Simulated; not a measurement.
# SiP, r2SCAN: a self-consistent calculation at fixed positions

Program: an electronic-structure code (development build), plane waves with its own PAW datasets. The cell is a crystal's, with a point defect. It was generated, and needn't be a real material.

## Input

Lengths are in Å, energies in eV and positions fractional. Keys for the starting density, mixing and convergence are left out.

```yaml
crystal:
  lattice:
    - [0.0834, 2.691926, 2.712056]
    - [2.574518, 0.070026, 2.725431]
    - [2.473266, 2.604049, 0.171277]
  atoms:
    - { symbol: Si, position: [0.213, 0.255628, 0.29586] }
    - { symbol: P, position: [0.006218, 0.070716, 0.938497] }
kpoints:
  mp_grid: { grid: [6, 6, 6], shift: [0.0, 0.0, 0.0] }
magnetization:
  spin_polarized: false
scf:
  occupations: { method: fermi_dirac, width: 0.059 }
  lower_state_search: "off"
hamiltonian:
  pseudopotentials: { kind: paw }
  xc: r2scan
basis:
  ecutwfc: 500
```

## Result

- Free energy: -1396.0978 eV per cell, -698.0489 eV per atom (its zero depends on the PAW datasets)
- Energy extrapolated to zero smearing: -1396.0930 eV per cell
- Valence electrons: 9
- k-points at the start of the run: 112
- Spin: not polarised

Electrons near each atom are the smooth valence density's integral over a sphere (radii in Å: Si 1.40, P 1.39). The spheres may overlap, only waves up to 11 Å⁻¹ are summed, and the values aren't ionic charges.

| Atom | Electrons |
|---|---|
| Si 1 | 4.09 |
| P 2 | 5.20 |

Long-wave Fourier components of the smooth valence density, as its integral over the cell times exp(-iG·r), in electrons:

| h k l | d, Å | Re | Im |
|---|---|---|---|
| 1 1 1 | 3.093 | 2.07 | 1.00 |
| 0 1 0 | 2.991 | 1.60 | -1.86 |
| 1 0 0 | 2.960 | 2.03 | -1.09 |
| 0 0 1 | 2.834 | 1.10 | -0.14 |
| 1 1 0 | 2.624 | 0.47 | -0.81 |
| 1 0 1 | 2.609 | 0.52 | 0.57 |
| 0 1 1 | 2.477 | 0.59 | 0.20 |
| 2 1 1 | 1.909 | 0.21 | -0.03 |
| 1 2 1 | 1.870 | 0.12 | -0.08 |
| 1 -1 0 | 1.806 | 0.02 | 0.02 |
| 0 1 -1 | 1.797 | -0.15 | -0.06 |
| 1 1 2 | 1.788 | -0.19 | 0.08 |
| 1 0 -1 | 1.740 | -0.23 | -0.07 |
| 2 2 1 | 1.633 | -0.11 | 0.24 |

This state isn't known to be the ground state.
